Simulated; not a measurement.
# Au4Be4, PBE: a self-consistent calculation at fixed positions

Program: an electronic-structure code (development build), plane waves with its own PAW datasets. The cell is a slab in vacuum. It was generated, and needn't be a real material.

## Input

Lengths are in Å, energies in eV and positions fractional. Keys for the starting density, mixing and convergence are left out.

```yaml
crystal:
  lattice:
    - [4.702533, 0.0, 0.0]
    - [-0.072006, 4.706942, 0.0]
    - [0.0, 0.0, 14.116398]
  atoms:
    - { symbol: Au, position: [0.164022, 0.149491, 0.124556] }
    - { symbol: Au, position: [0.398114, 0.846001, 0.294279] }
    - { symbol: Au, position: [0.618973, 0.324722, 0.025224] }
    - { symbol: Au, position: [0.849718, 0.582058, 0.207566] }
    - { symbol: Be, position: [0.838911, 0.848492, 0.025249] }
    - { symbol: Be, position: [0.68442, 0.200158, 0.202614] }
    - { symbol: Be, position: [0.34689, 0.635434, 0.132075] }
    - { symbol: Be, position: [0.158003, 0.312415, 0.300798] }
kpoints:
  mp_grid: { grid: [4, 4, 1], shift: [0.5, 0.5, 0.0] }
magnetization:
  spin_polarized: false
scf:
  occupations: { method: fermi_dirac }
  lower_state_search: "off"
hamiltonian:
  pseudopotentials: { kind: paw }
  xc: pbe
basis:
  ecutwfc: 420
```

## Result

- Free energy: -52964.0727 eV per cell, -6620.5091 eV per atom (its zero depends on the PAW datasets)
- Energy extrapolated to zero smearing: -52964.0304 eV per cell
- Valence electrons: 84
- k-points at the start of the run: 8
- Spin: not polarised

Electrons near each atom are the smooth valence density's integral over a sphere (radii in Å: Au 1.40, Be 1.31). The spheres may overlap, only waves up to 11 Å⁻¹ are summed, and the values aren't ionic charges.

| Atom | Electrons |
|---|---|
| Au 1 | 17.95 |
| Au 2 | 17.80 |
| Au 3 | 17.81 |
| Au 4 | 18.06 |
| Be 5 | 1.39 |
| Be 6 | 2.44 |
| Be 7 | 1.77 |
| Be 8 | 1.54 |

Long-wave Fourier components of the smooth valence density, as its integral over the cell times exp(-iG·r), in electrons:

| h k l | d, Å | Re | Im |
|---|---|---|---|
| 0 0 1 | 14.116 | 34.3 | -56.9 |
| 0 0 2 | 7.058 | -14.2 | -24.3 |
| 0 1 0 | 4.707 | -2.72 | -6.33 |
| 0 0 3 | 4.705 | 3.34 | 3.22 |
| 1 0 0 | 4.702 | -6.70 | 0.67 |
| 0 1 1 | 4.465 | 1.30 | -22.4 |
| 0 1 -1 | 4.465 | -13.1 | -21.8 |
| 1 0 1 | 4.461 | -4.69 | 7.05 |
| 1 0 -1 | 4.461 | 4.75 | 7.76 |
| 0 1 2 | 3.916 | -18.8 | -21.7 |
| 0 1 -2 | 3.916 | 15.4 | -30.2 |
| 1 0 2 | 3.913 | -5.40 | -6.39 |
| 1 0 -2 | 3.913 | -8.45 | 20.4 |
| 0 0 4 | 3.529 | 10.1 | -8.66 |

This state isn't known to be the ground state.
